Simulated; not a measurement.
# Te4Li4Gd4, PBE: a self-consistent calculation at fixed positions

Program: an electronic-structure code (development build), plane waves with its own PAW datasets. The cell is a known structure type with other elements put in, at an estimated volume. It was generated, and needn't be a real material.

## Input

Lengths are in Å, energies in eV and positions fractional. Keys for the starting density, mixing and convergence are left out.

```yaml
crystal:
  lattice:
    - [4.73874021, 4.73874021, 0.0]
    - [0.0, 4.73874021, 7.55711057]
    - [4.73874021, 0.0, 7.55711057]
  atoms:
    - { symbol: Te, position: [0.1472, 0.1028, 0.1028] }
    - { symbol: Te, position: [0.6472, 0.6028, 0.6028] }
    - { symbol: Te, position: [0.3528, 0.3972, 0.3972] }
    - { symbol: Te, position: [0.8528, 0.8972, 0.8972] }
    - { symbol: Li, position: [0.0, 0.25, 0.75] }
    - { symbol: Li, position: [0.5, 0.75, 0.25] }
    - { symbol: Li, position: [0.0, 0.75, 0.25] }
    - { symbol: Li, position: [0.5, 0.25, 0.75] }
    - { symbol: Gd, position: [0.415, 0.835, 0.835], spin: 7.0 }
    - { symbol: Gd, position: [0.915, 0.335, 0.335], spin: -7.0 }
    - { symbol: Gd, position: [0.085, 0.665, 0.665], spin: 7.0 }
    - { symbol: Gd, position: [0.585, 0.165, 0.165], spin: -7.0 }
kpoints:
  mp_grid: { grid: [3, 3, 3], shift: [0.0, 0.0, 0.0] }
magnetization:
  spin_polarized: true
scf:
  occupations: { method: fermi_dirac }
hamiltonian:
  pseudopotentials: { kind: paw }
  xc: pbe
basis:
  ecutwfc: 420
```

## Result

- Free energy: -66076.3756 eV per cell, -5506.3646 eV per atom (its zero depends on the PAW datasets)
- Energy extrapolated to zero smearing: -66076.0511 eV per cell
- Valence electrons: 148
- k-points at the start of the run: 8
- Spin: collinear
- Total spin moment of the cell: about 0.0 μB

Electrons near each atom are the smooth valence density's integral over a sphere (radii in Å: Te 1.40, Li 1.40, Gd 1.40). The spheres may overlap, only waves up to 11 Å⁻¹ are summed, and the values aren't ionic charges. The spin moments are the program's own, from other spheres that don't overlap.

| Atom | Electrons | Spin moment, μB |
|---|---|---|
| Te 1 | 14.12 | 0.00 |
| Te 2 | 14.12 | 0.00 |
| Te 3 | 14.12 | 0.00 |
| Te 4 | 14.12 | 0.00 |
| Li 5 | 2.72 | 0.00 |
| Li 6 | 2.72 | 0.00 |
| Li 7 | 2.72 | 0.00 |
| Li 8 | 2.72 | 0.00 |
| Gd 9 | 15.63 | 7.04 |
| Gd 10 | 15.63 | -7.04 |
| Gd 11 | 15.63 | 7.04 |
| Gd 12 | 15.63 | -7.04 |

Long-wave Fourier components of the smooth valence density, as its integral over the cell times exp(-iG·r), in electrons:

| h k l | d, Å | Re | Im |
|---|---|---|---|
| 0 1 1 | 7.557 | -4.55 | 0.00 |
| 1 2 1 | 4.015 | 0.04 | 0.00 |
| 1 0 -1 | 4.015 | -0.04 | 0.00 |
| 1 1 2 | 4.015 | 0.04 | 0.00 |
| 1 -1 0 | 4.015 | -0.04 | 0.00 |
| 0 2 2 | 3.779 | -55.6 | 0.00 |
| 2 1 1 | 3.351 | -78.5 | 0.00 |
| 0 1 -1 | 3.351 | 78.5 | 0.00 |
| 0 0 2 | 3.063 | -17.1 | 0.00 |
| 0 2 0 | 3.063 | -17.1 | 0.00 |
| 2 0 0 | 3.063 | 17.1 | 0.00 |
| 2 2 2 | 3.063 | 17.1 | 0.00 |
| 1 2 3 | 2.954 | -54.4 | 0.00 |
| 1 3 2 | 2.954 | -54.4 | 0.00 |

This state isn't known to be the ground state.
